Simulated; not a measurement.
# Ga4Cl3BeTe4, r2SCAN: a self-consistent calculation at fixed positions

Program: an electronic-structure code (development build), plane waves with its own PAW datasets. The cell is a crystal's, with a point defect. It was generated, and needn't be a real material.

## Input

Lengths are in Å, energies in eV and positions fractional. Keys for the starting density, mixing and convergence are left out.

```yaml
crystal:
  lattice:
    - [5.855295, -0.169723, 0.030483]
    - [-0.41955, 14.438073, -0.326518]
    - [0.021263, -0.092136, 3.984296]
  atoms:
    - { symbol: Ga, position: [0.0394, 0.313516, 0.001864] }
    - { symbol: Ga, position: [0.970738, 0.683946, 0.977603] }
    - { symbol: Ga, position: [0.531043, 0.19158, 0.504729] }
    - { symbol: Ga, position: [0.474303, 0.818342, 0.522924] }
    - { symbol: Cl, position: [0.244577, 0.42933, 0.984752] }
    - { symbol: Cl, position: [0.750314, 0.574748, 4.2e-05] }
    - { symbol: Cl, position: [0.756075, 0.06905, 0.495365] }
    - { symbol: Be, position: [0.213286, 0.92732, 0.494022] }
    - { symbol: Te, position: [0.257533, 0.157572, 0.001614] }
    - { symbol: Te, position: [0.75461, 0.846085, 0.981233] }
    - { symbol: Te, position: [0.733456, 0.342108, 0.483659] }
    - { symbol: Te, position: [0.263831, 0.659889, 0.509811] }
kpoints:
  mp_grid: { grid: [3, 2, 5], shift: [0.0, 0.5, 0.5] }
magnetization:
  spin_polarized: false
scf:
  occupations: { method: gaussian, width: 0.0639 }
  lower_state_search: "off"
hamiltonian:
  pseudopotentials: { kind: paw }
  xc: r2scan
basis:
  ecutwfc: 500
```

## Result

- Free energy: -46488.2670 eV per cell, -3874.0222 eV per atom (its zero depends on the PAW datasets)
- Energy extrapolated to zero smearing: -46488.2618 eV per cell
- Valence electrons: 139
- k-points at the start of the run: 15
- Spin: not polarised

Electrons near each atom are the smooth valence density's integral over a sphere (radii in Å: Ga 1.40, Cl 1.28, Be 1.31, Te 1.40). The spheres may overlap, only waves up to 11 Å⁻¹ are summed, and the values aren't ionic charges.

| Atom | Electrons |
|---|---|
| Ga 1 | 12.33 |
| Ga 2 | 12.40 |
| Ga 3 | 12.27 |
| Ga 4 | 12.21 |
| Cl 5 | 6.36 |
| Cl 6 | 6.39 |
| Cl 7 | 6.21 |
| Be 8 | 1.21 |
| Te 9 | 14.20 |
| Te 10 | 14.16 |
| Te 11 | 14.20 |
| Te 12 | 14.21 |

Long-wave Fourier components of the smooth valence density, as its integral over the cell times exp(-iG·r), in electrons:

| h k l | d, Å | Re | Im |
|---|---|---|---|
| 0 1 0 | 14.409 | -4.05 | -2.30 |
| 0 2 0 | 7.204 | -43.0 | -2.54 |
| 1 0 0 | 5.848 | -2.34 | 4.27 |
| 1 -1 0 | 5.531 | -13.4 | 3.44 |
| 1 1 0 | 5.313 | -18.3 | 5.76 |
| 0 3 0 | 4.803 | -0.07 | -1.25 |
| 1 -2 0 | 4.674 | 28.2 | 4.19 |
| 1 2 0 | 4.417 | -23.9 | 2.91 |
| 0 0 1 | 3.981 | 3.82 | 4.16 |
| 0 1 -1 | 3.883 | 0.89 | 0.91 |
| 1 -3 0 | 3.821 | 40.1 | 2.24 |
| 0 1 1 | 3.793 | -9.14 | 2.06 |
| 1 3 0 | 3.611 | 29.5 | -0.47 |
| 0 4 0 | 3.602 | -34.4 | -2.57 |

This state isn't known to be the ground state.
